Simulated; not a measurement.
# Ir4Ce2Sn4, PBE: a self-consistent calculation at fixed positions

Program: an electronic-structure code (development build), plane waves with its own PAW datasets. The cell matches entry 1528056 of the Crystallography Open Database, at 0.973 times its volume per atom.

## Input

Lengths are in Å, energies in eV and positions fractional. Keys for the starting density, mixing and convergence are left out.

```yaml
crystal:
  lattice:
    - [4.45809477, 0.0, 0.0]
    - [0.0, 4.45809477, 0.0]
    - [0.0, 0.0, 9.95267924]
  atoms:
    - { symbol: Ir, position: [0.0, 0.5, 0.6391] }
    - { symbol: Ir, position: [0.5, 0.0, 0.3609] }
    - { symbol: Ce, position: [0.0, 0.5, 0.2434] }
    - { symbol: Ce, position: [0.5, 0.0, 0.7566] }
    - { symbol: Sn, position: [0.0, 0.0, 0.5] }
    - { symbol: Sn, position: [0.5, 0.5, 0.5] }
    - { symbol: Ir, position: [0.0, 0.0, 0.0] }
    - { symbol: Ir, position: [0.5, 0.5, 0.0] }
    - { symbol: Sn, position: [0.0, 0.5, 0.894] }
    - { symbol: Sn, position: [0.5, 0.0, 0.106] }
kpoints:
  mp_grid: { grid: [4, 4, 2], shift: [0.0, 0.0, 0.0] }
magnetization:
  spin_polarized: true
scf:
  occupations: { method: fermi_dirac }
hamiltonian:
  pseudopotentials: { kind: paw }
  xc: pbe
basis:
  ecutwfc: 420
```

## Result

- Free energy: -84992.1138 eV per cell, -8499.2114 eV per atom (its zero depends on the PAW datasets)
- Energy extrapolated to zero smearing: -84991.8717 eV per cell
- Valence electrons: 148
- k-points at the start of the run: 12
- Spin: collinear
- Total spin moment of the cell: about 1.6 μB

Electrons near each atom are the smooth valence density's integral over a sphere (radii in Å: Ir 1.40, Ce 1.40, Sn 1.40). The spheres may overlap, only waves up to 11 Å⁻¹ are summed, and the values aren't ionic charges. The spin moments are the program's own, from other spheres that don't overlap.

| Atom | Electrons | Spin moment, μB |
|---|---|---|
| Ir 1 | 16.22 | 0.00 |
| Ir 2 | 16.22 | 0.00 |
| Ce 3 | 9.30 | 0.67 |
| Ce 4 | 9.30 | 0.67 |
| Sn 5 | 12.62 | 0.00 |
| Sn 6 | 12.62 | 0.00 |
| Ir 7 | 16.39 | -0.01 |
| Ir 8 | 16.39 | -0.01 |
| Sn 9 | 13.03 | 0.00 |
| Sn 10 | 13.03 | 0.00 |

Long-wave Fourier components of the smooth valence density, as its integral over the cell times exp(-iG·r), in electrons:

| h k l | d, Å | Re | Im |
|---|---|---|---|
| 0 0 1 | 9.953 | 6.81 | 0.00 |
| 0 0 2 | 4.976 | 34.1 | 0.00 |
| 0 1 1 | 4.069 | 0.00 | -18.3 |
| 0 1 -1 | 4.069 | 0.00 | 18.3 |
| 1 0 1 | 4.069 | 0.00 | 18.3 |
| 1 0 -1 | 4.069 | 0.00 | -18.3 |
| 0 1 2 | 3.321 | 0.00 | 5.29 |
| 0 1 -2 | 3.321 | 0.00 | -5.29 |
| 1 0 2 | 3.321 | 0.00 | -5.29 |
| 1 0 -2 | 3.321 | 0.00 | 5.29 |
| 0 0 3 | 3.318 | 14.6 | 0.00 |
| 1 1 0 | 3.152 | -9.72 | 0.00 |
| 1 -1 0 | 3.152 | -9.72 | 0.00 |
| 1 1 1 | 3.005 | 3.34 | 0.00 |

This state isn't known to be the ground state. An open f shell has many self-consistent states, and a run often ends in a higher one.
